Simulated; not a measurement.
# Sn2ZnNa6, HSE06: a self-consistent calculation at fixed positions

Program: an electronic-structure code (development build), plane waves with its own PAW datasets. The cell matches entry 4101591 of the Crystallography Open Database, at 1.039 times its volume per atom.

## Input

Lengths are in Å, energies in eV and positions fractional. Keys for the starting density, mixing and convergence are left out.

```yaml
crystal:
  lattice:
    - [0.0, 5.543244, 0.0]
    - [5.102888, -2.771622, 0.0]
    - [1.324523, 0.0, -9.341621]
  atoms:
    - { symbol: Sn, position: [0.14474, 0.28948, 0.75097] }
    - { symbol: Sn, position: [0.85526, 0.71052, 0.24903] }
    - { symbol: Zn, position: [0.0, 0.0, 0.0] }
    - { symbol: Na, position: [0.4703, 0.9406, 0.7247] }
    - { symbol: Na, position: [0.5297, 0.0594, 0.2753] }
    - { symbol: Na, position: [0.2926, 0.5852, 0.0705] }
    - { symbol: Na, position: [0.7074, 0.4148, 0.9295] }
    - { symbol: Na, position: [0.1736, 0.3472, 0.4092] }
    - { symbol: Na, position: [0.8264, 0.6528, 0.5908] }
kpoints:
  mp_grid: { grid: [3, 3, 1], shift: [0, 0, 0] }
magnetization:
  spin_polarized: false
scf:
  occupations: { method: fermi_dirac, width: 0.1165 }
hamiltonian:
  pseudopotentials: { kind: paw }
  xc: hse06
basis:
  ecutwfc: 420
```

## Result

The hybrid ran on the mesh above. Its free energy and density were then corrected to a 4×4×2 mesh, by adding the change that a PBE run showed between the two meshes.

- Free energy: -24296.5940 eV per cell, -2699.6216 eV per atom (its zero depends on the PAW datasets)
- Valence electrons: 94
- k-points at the start of the run: 4
- Spin: not polarised

Electrons near each atom are the smooth valence density's integral over a sphere (radii in Å: Sn 1.40, Zn 1.40, Na 1.40). The spheres may overlap, only waves up to 11 Å⁻¹ are summed, and the values aren't ionic charges.

| Atom | Electrons |
|---|---|
| Sn 1 | 12.25 |
| Sn 2 | 12.25 |
| Zn 3 | 11.14 |
| Na 4 | 8.23 |
| Na 5 | 8.23 |
| Na 6 | 8.25 |
| Na 7 | 8.25 |
| Na 8 | 8.21 |
| Na 9 | 8.21 |

Long-wave Fourier components of the smooth valence density, as its integral over the cell times exp(-iG·r), in electrons:

| h k l | d, Å | Re | Im |
|---|---|---|---|
| 0 0 1 | 9.342 | 10.0 | 0.00 |
| 0 1 0 | 5.052 | -3.13 | 0.00 |
| 1 0 0 | 4.860 | 12.0 | 0.00 |
| 1 -1 0 | 4.860 | 12.0 | 0.00 |
| 0 1 1 | 4.731 | 16.0 | 0.00 |
| 0 0 2 | 4.671 | -10.6 | 0.00 |
| 1 0 1 | 4.436 | 9.17 | 0.00 |
| 1 -1 -1 | 4.436 | 9.17 | 0.00 |
| 0 1 -1 | 4.204 | -8.43 | 0.00 |
| 1 0 -1 | 4.197 | -3.07 | 0.00 |
| 1 -1 1 | 4.197 | -3.07 | 0.00 |
| 0 1 2 | 3.698 | 8.25 | 0.00 |
| 1 0 2 | 3.487 | 11.5 | 0.00 |
| 1 -1 -2 | 3.487 | 11.5 | 0.00 |

This state isn't known to be the ground state.
